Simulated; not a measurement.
# Pt2Ti2As2S4, r2SCAN: a self-consistent calculation at fixed positions

Program: an electronic-structure code (development build), plane waves with its own PAW datasets. The cell is a known structure type with other elements put in, at an estimated volume. It was generated, and needn't be a real material.

## Input

Lengths are in Å, energies in eV and positions fractional. Keys for the starting density, mixing and convergence are left out.

```yaml
crystal:
  lattice:
    - [3.775957, 0.0, 0.0]
    - [1.887978, -7.980177, 0.0]
    - [0.0, 0.0, -5.883094]
  atoms:
    - { symbol: Pt, position: [0.233, 0.64, 0.75] }
    - { symbol: Pt, position: [0.873, 0.36, 0.25] }
    - { symbol: Ti, position: [0.506, 0.092, 0.751], spin: 1.0 }
    - { symbol: Ti, position: [0.598, 0.908, 0.251], spin: 1.0 }
    - { symbol: As, position: [0.282, 0.54, 0.133] }
    - { symbol: As, position: [0.822, 0.46, 0.633] }
    - { symbol: S, position: [0.466, 0.168, 0.35] }
    - { symbol: S, position: [0.634, 0.832, 0.85] }
    - { symbol: S, position: [0.166, 0.768, 0.35] }
    - { symbol: S, position: [0.934, 0.232, 0.85] }
kpoints:
  mp_grid: { grid: [5, 3, 3], shift: [0.5, 0.5, 0.0] }
magnetization:
  spin_polarized: true
scf:
  occupations: { method: fermi_dirac, width: 0.0465 }
hamiltonian:
  pseudopotentials: { kind: paw }
  xc: r2scan
basis:
  ecutwfc: 500
```

## Result

- Free energy: -43440.6230 eV per cell, -4344.0623 eV per atom (its zero depends on the PAW datasets)
- Energy extrapolated to zero smearing: -43440.6057 eV per cell
- Valence electrons: 114
- k-points at the start of the run: 23
- Spin: collinear
- Total spin moment of the cell: about 2.8 μB

Electrons near each atom are the smooth valence density's integral over a sphere (radii in Å: Pt 1.40, Ti 1.40, As 1.40, S 1.32). The spheres may overlap, only waves up to 11 Å⁻¹ are summed, and the values aren't ionic charges. The spin moments are the program's own, from other spheres that don't overlap.

| Atom | Electrons | Spin moment, μB |
|---|---|---|
| Pt 1 | 17.24 | -0.01 |
| Pt 2 | 17.24 | -0.01 |
| Ti 3 | 11.38 | 0.76 |
| Ti 4 | 11.38 | 0.76 |
| As 5 | 14.44 | 0.06 |
| As 6 | 14.44 | 0.06 |
| S 7 | 5.64 | -0.03 |
| S 8 | 5.64 | -0.03 |
| S 9 | 5.71 | -0.02 |
| S 10 | 5.71 | -0.02 |

Long-wave Fourier components of the smooth valence density, as its integral over the cell times exp(-iG·r), in electrons:

| h k l | d, Å | Re | Im |
|---|---|---|---|
| 0 1 0 | 7.980 | -23.4 | 0.00 |
| 0 1 1 | 4.735 | -6.54 | 3.57 |
| 0 1 -1 | 4.735 | 6.54 | 3.57 |
| 0 2 0 | 3.990 | 11.6 | 0.00 |
| 1 0 0 | 3.675 | -3.24 | 1.02 |
| 1 1 0 | 3.675 | -3.24 | 1.02 |
| 0 2 1 | 3.302 | 26.9 | -4.68 |
| 0 2 -1 | 3.302 | -26.9 | -4.68 |
| 1 0 1 | 3.117 | 0.83 | -10.9 |
| 1 0 -1 | 3.117 | -7.24 | -7.75 |
| 1 1 1 | 3.117 | -0.83 | 10.9 |
| 1 1 -1 | 3.117 | 7.24 | 7.75 |
| 1 2 0 | 3.079 | -39.6 | 13.5 |
| 1 -1 0 | 3.079 | -39.6 | 13.5 |

This state isn't known to be the ground state.
